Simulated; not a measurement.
# CoO2H2, r2SCAN: a self-consistent calculation at fixed positions

Program: an electronic-structure code (development build), plane waves with its own PAW datasets. The cell matches entry 1548810 of the Crystallography Open Database, at 1.049 times its volume per atom.

## Input

Lengths are in Å, energies in eV and positions fractional. Keys for the starting density, mixing and convergence are left out.

```yaml
crystal:
  lattice:
    - [3.236751, 0.0, 0.0]
    - [-1.618376, 2.803112, 0.0]
    - [0.0, 0.0, 4.72712]
  atoms:
    - { symbol: Co, position: [0.0, 0.0, 0.0] }
    - { symbol: O, position: [0.3333, 0.6667, 0.2246] }
    - { symbol: O, position: [0.6667, 0.3333, 0.7754] }
    - { symbol: H, position: [0.3333, 0.6667, 0.429] }
    - { symbol: H, position: [0.6667, 0.3333, 0.571] }
kpoints:
  mp_grid: { grid: [6, 6, 4], shift: [0.0, 0.0, 0.0] }
magnetization:
  spin_polarized: false
scf:
  occupations: { method: fermi_dirac }
  lower_state_search: "off"
hamiltonian:
  pseudopotentials: { kind: paw }
  xc: r2scan
basis:
  ecutwfc: 500
```

## Result

- Free energy: -6299.0248 eV per cell, -1259.8050 eV per atom (its zero depends on the PAW datasets)
- Energy extrapolated to zero smearing: -6298.9470 eV per cell
- Valence electrons: 31
- k-points at the start of the run: 47
- Spin: not polarised

Electrons near each atom are the smooth valence density's integral over a sphere (radii in Å: Co 1.39, O 0.95, H 0.66). The spheres may overlap, only waves up to 11 Å⁻¹ are summed, and the values aren't ionic charges.

| Atom | Electrons |
|---|---|
| Co 1 | 16.29 |
| O 2 | 5.83 |
| O 3 | 5.83 |
| H 4 | 1.05 |
| H 5 | 1.05 |

Long-wave Fourier components of the smooth valence density, as its integral over the cell times exp(-iG·r), in electrons:

| h k l | d, Å | Re | Im |
|---|---|---|---|
| 0 0 1 | 4.727 | 15.2 | 0.00 |
| 0 1 0 | 2.803 | 7.36 | 0.00 |
| 1 0 0 | 2.803 | 7.36 | 0.00 |
| 1 -1 0 | 2.803 | 7.35 | 0.00 |
| 0 1 1 | 2.411 | 17.6 | 0.00 |
| 0 1 -1 | 2.411 | 4.08 | 0.00 |
| 1 0 1 | 2.411 | 4.08 | 0.00 |
| 1 0 -1 | 2.411 | 17.6 | 0.00 |
| 1 -1 1 | 2.411 | 17.6 | 0.00 |
| 1 -1 -1 | 2.411 | 4.08 | 0.00 |
| 0 0 2 | 2.364 | 4.23 | 0.00 |
| 0 1 2 | 1.807 | 12.0 | 0.00 |
| 0 1 -2 | 1.807 | 10.2 | 0.00 |
| 1 0 2 | 1.807 | 10.2 | 0.00 |

This state isn't known to be the ground state.
